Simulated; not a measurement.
# RuTi, a composed functional: a self-consistent calculation at fixed positions

Program: an electronic-structure code (development build), plane waves with its own PAW datasets. The cell is a slab in vacuum. It was generated, and needn't be a real material.

## Input

Lengths are in Å, energies in eV and positions fractional. Keys for the starting density, mixing and convergence are left out.

```yaml
crystal:
  lattice:
    - [3.169822, 0.0, 0.0]
    - [-0.019887, 2.999625, 0.0]
    - [0.0, 0.0, 18.53273322]
  atoms:
    - { symbol: Ru, position: [0.007943, 0.012843, 0.45864795] }
    - { symbol: Ti, position: [0.534507, 0.528921, 0.54135206] }
kpoints:
  mp_grid: { grid: [6, 6, 1], shift: [0.0, 0.5, 0.0] }
magnetization:
  spin_polarized: false
scf:
  occupations: { method: fermi_dirac, width: 0.0554 }
  lower_state_search: "off"
hamiltonian:
  pseudopotentials: { kind: paw }
  xc:
    exchange: { pbe: { weight: 1.0, kappa: 0.904, mu: 0.1155 } }
    correlation: pbe
efield:
  axis: 3
  dipole_correction: true
  amplitude: -0.128
basis:
  ecutwfc: 420
```

## Result

- Free energy: -8267.8663 eV per cell, -4133.9332 eV per atom (its zero depends on the PAW datasets)
- Energy extrapolated to zero smearing: -8267.8485 eV per cell
- Valence electrons: 28
- k-points at the start of the run: 18
- Spin: not polarised

Electrons near each atom are the smooth valence density's integral over a sphere (radii in Å: Ru 1.40, Ti 1.40). The spheres may overlap, only waves up to 11 Å⁻¹ are summed, and the values aren't ionic charges.

| Atom | Electrons |
|---|---|
| Ru 1 | 14.90 |
| Ti 2 | 10.79 |

Long-wave Fourier components of the smooth valence density, as its integral over the cell times exp(-iG·r), in electrons:

| h k l | d, Å | Re | Im |
|---|---|---|---|
| 0 0 1 | 18.533 | -26.6 | -1.02 |
| 0 0 2 | 9.266 | 22.9 | 1.94 |
| 0 0 3 | 6.178 | -17.5 | -2.62 |
| 0 0 4 | 4.633 | 11.6 | 2.94 |
| 0 0 5 | 3.707 | -5.71 | -2.85 |
| 1 0 0 | 3.170 | 2.73 | 1.12 |
| 1 0 1 | 3.124 | -3.11 | -5.35 |
| 1 0 -1 | 3.124 | -2.08 | 3.19 |
| 0 0 6 | 3.089 | 0.59 | 2.42 |
| 0 1 0 | 3.000 | 2.50 | 0.54 |
| 1 0 2 | 2.999 | 3.20 | 8.98 |
| 1 0 -2 | 2.999 | 1.25 | -7.08 |
| 0 1 1 | 2.961 | -2.89 | -4.62 |
| 0 1 -1 | 2.961 | -1.86 | 3.59 |

This state isn't known to be the ground state.
